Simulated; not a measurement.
# Cs2La2Cd2Te6, RPBE: a self-consistent calculation at fixed positions

Program: an electronic-structure code (development build), plane waves with its own PAW datasets. The cell is a slab in vacuum. It was generated, and needn't be a real material.

## Input

Lengths are in Å, energies in eV and positions fractional. Keys for the starting density, mixing and convergence are left out.

```yaml
crystal:
  lattice:
    - [11.757187, 0.0, 0.0]
    - [-0.05303, -8.683731, 0.0]
    - [0.0, 0.0, 20.46915844]
  atoms:
    - { symbol: Cs, position: [0.765555, 0.588483, 0.51912983] }
    - { symbol: Cs, position: [0.257367, 0.512597, 0.41525889] }
    - { symbol: La, position: [0.511501, 0.114249, 0.57107225] }
    - { symbol: La, position: [0.012706, 0.103039, 0.57149849] }
    - { symbol: Cd, position: [0.755853, 0.13108, 0.45022007] }
    - { symbol: Cd, position: [0.256417, 0.948271, 0.47996588] }
    - { symbol: Te, position: [0.761159, 0.014056, 0.58474111] }
    - { symbol: Te, position: [0.262107, 0.217955, 0.55796733] }
    - { symbol: Te, position: [0.550387, 0.274841, 0.44030376] }
    - { symbol: Te, position: [0.051081, 0.800006, 0.49221602] }
    - { symbol: Te, position: [0.449144, 0.784407, 0.48835053] }
    - { symbol: Te, position: [0.937565, 0.28017, 0.43332158] }
kpoints:
  mp_grid: { grid: [2, 2, 1], shift: [0.0, 0.5, 0.0] }
magnetization:
  spin_polarized: false
scf:
  occupations: { method: gaussian, width: 0.0469 }
  lower_state_search: "off"
hamiltonian:
  pseudopotentials: { kind: paw }
  xc: rpbe
efield:
  axis: 3
  dipole_correction: true
  amplitude: -0.073
basis:
  ecutwfc: 420
```

## Result

- Free energy: -82348.6213 eV per cell, -6862.3851 eV per atom (its zero depends on the PAW datasets)
- Energy extrapolated to zero smearing: -82348.6213 eV per cell
- Valence electrons: 176
- k-points at the start of the run: 2
- Spin: not polarised

Electrons near each atom are the smooth valence density's integral over a sphere (radii in Å: Cs 1.40, La 1.40, Cd 1.40, Te 1.40). The spheres may overlap, only waves up to 11 Å⁻¹ are summed, and the values aren't ionic charges.

| Atom | Electrons |
|---|---|
| Cs 1 | 6.69 |
| Cs 2 | 6.69 |
| La 3 | 8.18 |
| La 4 | 8.17 |
| Cd 5 | 18.79 |
| Cd 6 | 18.74 |
| Te 7 | 14.21 |
| Te 8 | 14.21 |
| Te 9 | 14.14 |
| Te 10 | 14.14 |
| Te 11 | 14.12 |
| Te 12 | 14.18 |

Long-wave Fourier components of the smooth valence density, as its integral over the cell times exp(-iG·r), in electrons:

| h k l | d, Å | Re | Im |
|---|---|---|---|
| 0 0 1 | 20.469 | -163 | -3.29 |
| 1 0 0 | 11.757 | -0.18 | 0.94 |
| 0 0 2 | 10.235 | 129 | 7.79 |
| 1 0 1 | 10.195 | 0.36 | 1.04 |
| 1 0 -1 | 10.195 | 0.51 | 0.59 |
| 0 1 0 | 8.684 | 51.9 | -31.5 |
| 0 1 1 | 7.994 | -50.9 | 39.0 |
| 0 1 -1 | 7.994 | -45.8 | 13.1 |
| 1 0 2 | 7.720 | -2.53 | -6.03 |
| 1 0 -2 | 7.720 | 0.34 | -4.97 |
| 1 -1 0 | 7.005 | -20.4 | 2.37 |
| 1 1 0 | 6.965 | 23.6 | 4.57 |
| 0 0 3 | 6.823 | -83.4 | -13.8 |
| 1 -1 1 | 6.628 | 19.8 | 15.6 |

This state isn't known to be the ground state.
